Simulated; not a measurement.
# Se2LuCs, r2SCAN: a self-consistent calculation at fixed positions

Program: an electronic-structure code (development build), plane waves with its own PAW datasets. The cell is a known structure type with other elements put in, then strained and with its atoms displaced. It was generated, and needn't be a real material.

## Input

Lengths are in Å, energies in eV and positions fractional. Keys for the starting density, mixing and convergence are left out.

```yaml
crystal:
  lattice:
    - [4.283666, -0.157851, -0.145363]
    - [-2.278536, 3.758278, 0.106428]
    - [-0.185951, -2.378621, 7.599797]
  atoms:
    - { symbol: Se, position: [0.27442, 0.491079, 0.700892] }
    - { symbol: Se, position: [0.802412, 0.577225, 0.313695] }
    - { symbol: Lu, position: [0.513156, 0.087289, 0.523044] }
    - { symbol: Cs, position: [0.969869, 0.976537, 0.982614] }
kpoints:
  mp_grid: { grid: [5, 5, 3], shift: [0.0, 0.0, 0.0] }
magnetization:
  spin_polarized: false
scf:
  occupations: { method: fermi_dirac, width: 0.012 }
  lower_state_search: "off"
hamiltonian:
  pseudopotentials: { kind: paw }
  xc: r2scan
basis:
  ecutwfc: 500
```

## Result

- Free energy: -31392.8372 eV per cell, -7848.2093 eV per atom (its zero depends on the PAW datasets)
- Energy extrapolated to zero smearing: -31392.8372 eV per cell
- Valence electrons: 66
- k-points at the start of the run: 38
- Spin: not polarised

Electrons near each atom are the smooth valence density's integral over a sphere (radii in Å: Se 1.40, Lu 1.40, Cs 1.40). The spheres may overlap, only waves up to 11 Å⁻¹ are summed, and the values aren't ionic charges.

| Atom | Electrons |
|---|---|
| Se 1 | 15.28 |
| Se 2 | 15.15 |
| Lu 3 | 22.79 |
| Cs 4 | 6.74 |

Long-wave Fourier components of the smooth valence density, as its integral over the cell times exp(-iG·r), in electrons:

| h k l | d, Å | Re | Im |
|---|---|---|---|
| 0 0 1 | 7.608 | -26.0 | 4.55 |
| 0 0 2 | 3.804 | 3.76 | -2.80 |
| 1 -1 0 | 3.803 | -8.19 | -8.57 |
| 0 1 -1 | 3.616 | -11.1 | 7.23 |
| 1 -1 1 | 3.542 | -2.17 | 8.27 |
| 0 1 0 | 3.510 | -2.97 | -4.19 |
| 1 0 0 | 3.507 | -12.5 | 1.72 |
| 1 0 -1 | 3.464 | -0.39 | 5.95 |
| 1 -1 -1 | 3.277 | 38.2 | 10.4 |
| 0 1 -2 | 3.067 | 40.0 | -7.13 |
| 1 0 1 | 2.964 | 38.2 | -8.58 |
| 1 0 -2 | 2.888 | -1.40 | -5.40 |
| 0 1 1 | 2.882 | 1.83 | 8.20 |
| 1 -1 2 | 2.830 | -3.28 | -3.57 |

This state isn't known to be the ground state.
